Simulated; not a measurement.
# SnVFe2, PBE: a self-consistent calculation at fixed positions

Program: an electronic-structure code (development build), plane waves with its own PAW datasets. The cell is a known structure type with other elements put in, at an estimated volume, with no exact symmetry. It was generated, and needn't be a real material.

## Input

Lengths are in Å, energies in eV and positions fractional. Keys for the starting density, mixing and convergence are left out.

```yaml
crystal:
  lattice:
    - [-0.057213, 3.048563, 3.208477]
    - [2.982225, -0.077479, 3.228743]
    - [2.845516, 2.932119, 0.05923]
  atoms:
    - { symbol: Sn, position: [0.038828, 0.999789, 0.991824] }
    - { symbol: V, position: [0.436401, 0.561424, 0.511365] }
    - { symbol: Fe, position: [0.315431, 0.254963, 0.26251], spin: 3.35, spin_axis: [0.83232, -0.1968, 0.51819] }
    - { symbol: Fe, position: [0.726341, 0.814841, 0.731521], spin: 3.35, spin_axis: [-0.25873, 0.94716, -0.18961] }
kpoints:
  mp_grid: { grid: [5, 5, 5], shift: [0.0, 0.5, 0.0] }
magnetization:
  noncollinear: true
  spin_orbit: false
scf:
  occupations: { method: fermi_dirac }
hamiltonian:
  pseudopotentials: { kind: paw }
  xc: pbe
basis:
  ecutwfc: 420
```

## Result

The moments were held by a constraint that the input above leaves out: spin_locking {"lock_directions": true}.

- Free energy: -17896.8372 eV per cell, -4474.2093 eV per atom (its zero depends on the PAW datasets)
- Energy extrapolated to zero smearing: -17896.7694 eV per cell
- Valence electrons: 59
- k-points at the start of the run: 63
- Spin: spinor wavefunctions
- Total spin moment of the cell: about (-0.3, 1.1, -0.2) μB

Electrons near each atom are the smooth valence density's integral over a sphere (radii in Å: Sn 1.40, V 1.40, Fe 1.40). The spheres may overlap, only waves up to 11 Å⁻¹ are summed, and the values aren't ionic charges. The spin moments are the program's own, under a smooth weight round each atom that overlaps its neighbours', so an atom can show some of a neighbour's spin and they needn't add up to the total.

| Atom | Electrons | Spin moment (x, y, z), μB |
|---|---|---|
| Sn 1 | 12.69 | 0.00, 0.00, 0.00 |
| V 2 | 12.34 | 0.05, -0.18, 0.04 |
| Fe 3 | 15.98 | 0.00, -0.01, 0.00 |
| Fe 4 | 15.91 | -0.35, 1.27, -0.25 |

Long-wave Fourier components of the smooth valence density, as the integral over the cell of the density times exp(-iG·r), in electrons:

| h k l | d, Å | Re | Im |
|---|---|---|---|
| 0 1 0 | 3.614 | 5.35 | 2.52 |
| 1 0 0 | 3.582 | -6.47 | -5.04 |
| 1 1 1 | 3.483 | 4.28 | -2.74 |
| 0 0 1 | 3.396 | -2.44 | 1.06 |
| 1 1 0 | 3.188 | -5.18 | 6.23 |
| 1 0 1 | 3.024 | -5.30 | 3.59 |
| 0 1 1 | 2.937 | -6.80 | 1.29 |
| 2 1 1 | 2.209 | 26.0 | -7.68 |
| 1 2 1 | 2.189 | 26.9 | -13.3 |
| 1 -1 0 | 2.179 | 26.2 | 4.43 |
| 0 1 -1 | 2.179 | 28.6 | -6.33 |
| 1 0 -1 | 2.132 | 28.1 | -1.48 |
| 1 1 2 | 2.042 | 26.6 | -6.53 |
| 1 2 0 | 1.918 | -1.51 | 1.54 |
